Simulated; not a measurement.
# Hf2O6NaNi, r2SCAN: a self-consistent calculation at fixed positions

Program: an electronic-structure code (development build), plane waves with its own PAW datasets. The cell is disordered. It was generated, and needn't be a real material.

## Input

Lengths are in Å, energies in eV and positions fractional. Keys for the starting density, mixing and convergence are left out.

```yaml
crystal:
  lattice:
    - [4.783312, 0.058135, 0.356872]
    - [0.303932, 4.541276, 0.111554]
    - [0.125615, -0.067184, 5.20668]
  atoms:
    - { symbol: Hf, position: [0.157879, 0.974879, 0.023298] }
    - { symbol: Hf, position: [0.819347, 0.007837, 0.530349] }
    - { symbol: O, position: [0.629946, 0.690211, 0.8394] }
    - { symbol: O, position: [0.640723, 0.566158, 0.453344] }
    - { symbol: O, position: [0.634069, 0.372612, 0.189447] }
    - { symbol: O, position: [0.418547, 0.254752, 0.4272] }
    - { symbol: O, position: [0.511151, 0.721152, 0.206777] }
    - { symbol: O, position: [0.379704, 0.48544, 0.027285] }
    - { symbol: Na, position: [0.101975, 0.482905, 0.71347] }
    - { symbol: Ni, position: [0.010491, 0.483309, 0.242039] }
kpoints:
  mp_grid: { grid: [4, 4, 4], shift: [0.0, 0.5, 0.5] }
magnetization:
  spin_polarized: false
scf:
  occupations: { method: cold, width: 0.047 }
  lower_state_search: "off"
hamiltonian:
  pseudopotentials: { kind: paw }
  xc: r2scan
basis:
  ecutwfc: 500
```

## Result

- Free energy: -42185.2708 eV per cell, -4218.5271 eV per atom (its zero depends on the PAW datasets)
- Energy extrapolated to zero smearing: -42185.2704 eV per cell
- Valence electrons: 115
- k-points at the start of the run: 32
- Spin: not polarised

Electrons near each atom are the smooth valence density's integral over a sphere (radii in Å: Hf 1.40, O 0.95, Na 1.40, Ni 1.38). The spheres may overlap, only waves up to 11 Å⁻¹ are summed, and the values aren't ionic charges.

| Atom | Electrons |
|---|---|
| Hf 1 | 23.95 |
| Hf 2 | 23.91 |
| O 3 | 5.53 |
| O 4 | 5.67 |
| O 5 | 5.70 |
| O 6 | 5.59 |
| O 7 | 5.68 |
| O 8 | 5.73 |
| Na 9 | 8.79 |
| Ni 10 | 18.18 |

Long-wave Fourier components of the smooth valence density, as its integral over the cell times exp(-iG·r), in electrons:

| h k l | d, Å | Re | Im |
|---|---|---|---|
| 0 0 1 | 5.183 | 0.77 | -17.9 |
| 1 0 0 | 4.759 | 19.0 | 1.76 |
| 0 1 0 | 4.538 | 2.57 | 2.57 |
| 1 0 1 | 3.689 | -1.51 | -35.0 |
| 0 1 1 | 3.424 | -6.14 | 20.9 |
| 1 1 0 | 3.423 | 6.03 | -0.21 |
| 0 1 -1 | 3.405 | 2.18 | -4.30 |
| 1 0 -1 | 3.347 | 3.33 | -30.8 |
| 1 -1 0 | 3.161 | 10.4 | 5.78 |
| 1 1 1 | 2.959 | 0.09 | -25.9 |
| 1 -1 1 | 2.775 | -9.12 | -14.0 |
| 1 1 -1 | 2.764 | 16.0 | -28.6 |
| 1 -1 -1 | 2.628 | 10.5 | -30.5 |
| 0 0 2 | 2.592 | 12.6 | -11.4 |

This state isn't known to be the ground state.
